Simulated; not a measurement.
# O8Mo2Cu2, a composed functional: a self-consistent calculation at fixed positions

Program: an electronic-structure code (development build), plane waves with its own PAW datasets. The cell matches entry 1535336 of the Crystallography Open Database, at 1.039 times its volume per atom.

## Input

Lengths are in Å, energies in eV and positions fractional. Keys for the starting density, mixing and convergence are left out.

```yaml
crystal:
  lattice:
    - [4.797927, 0.0, 0.0]
    - [-0.21983, 4.930178, 0.0]
    - [-0.930798, 0.06569, 5.865868]
  atoms:
    - { symbol: O, position: [0.7872, 0.5738, 0.3783] }
    - { symbol: O, position: [0.2128, 0.4262, 0.6217] }
    - { symbol: Mo, position: [0.03598, 0.25649, 0.32487] }
    - { symbol: Mo, position: [0.96402, 0.74351, 0.67513] }
    - { symbol: O, position: [0.2202, 0.953, 0.4055] }
    - { symbol: O, position: [0.7798, 0.047, 0.5945] }
    - { symbol: Cu, position: [0.48962, 0.24404, 0.84441] }
    - { symbol: Cu, position: [0.51038, 0.75596, 0.15559] }
    - { symbol: O, position: [0.2496, 0.4282, 0.1465] }
    - { symbol: O, position: [0.7504, 0.5718, 0.8535] }
    - { symbol: O, position: [0.7348, 0.1009, 0.1212] }
    - { symbol: O, position: [0.2652, 0.8991, 0.8788] }
kpoints:
  mp_grid: { grid: [4, 4, 3], shift: [0.0, 0.5, 0.0] }
magnetization:
  spin_polarized: false
scf:
  occupations: { method: cold, width: 0.0102 }
  lower_state_search: "off"
hamiltonian:
  pseudopotentials: { kind: paw }
  xc: { exchange: r2scan, correlation: pbesol }
basis:
  ecutwfc: 500
```

## Result

- Free energy: -27779.3634 eV per cell, -2314.9470 eV per atom (its zero depends on the PAW datasets)
- Energy extrapolated to zero smearing: -27779.3635 eV per cell
- Valence electrons: 114
- k-points at the start of the run: 24
- Spin: not polarised

Electrons near each atom are the smooth valence density's integral over a sphere (radii in Å: O 0.95, Mo 1.40, Cu 1.40). The spheres may overlap, only waves up to 11 Å⁻¹ are summed, and the values aren't ionic charges.

| Atom | Electrons |
|---|---|
| O 1 | 5.76 |
| O 2 | 5.76 |
| Mo 3 | 13.72 |
| Mo 4 | 13.72 |
| O 5 | 5.74 |
| O 6 | 5.74 |
| Cu 7 | 18.71 |
| Cu 8 | 18.71 |
| O 9 | 5.76 |
| O 10 | 5.76 |
| O 11 | 5.75 |
| O 12 | 5.75 |

Long-wave Fourier components of the smooth valence density, as the integral over the cell of the density times exp(-iG·r), in electrons:

| h k l | d, Å | Re | Im |
|---|---|---|---|
| 0 0 1 | 5.866 | 6.56 | 0.00 |
| 0 1 0 | 4.930 | 0.07 | 0.00 |
| 1 0 0 | 4.734 | -9.58 | 0.00 |
| 1 0 -1 | 4.002 | -28.2 | 0.00 |
| 0 1 1 | 3.795 | 7.03 | 0.00 |
| 0 1 -1 | 3.753 | -7.19 | 0.00 |
| 1 -1 0 | 3.489 | 2.96 | 0.00 |
| 1 0 1 | 3.432 | -29.6 | 0.00 |
| 1 1 0 | 3.345 | -8.46 | 0.00 |
| 1 -1 -1 | 3.175 | -41.7 | 0.00 |
| 1 1 -1 | 3.043 | 36.1 | 0.00 |
| 0 0 2 | 2.933 | -17.6 | 0.00 |
| 1 -1 1 | 2.849 | 32.3 | 0.00 |
| 1 1 1 | 2.785 | -30.8 | 0.00 |

This state isn't known to be the ground state.
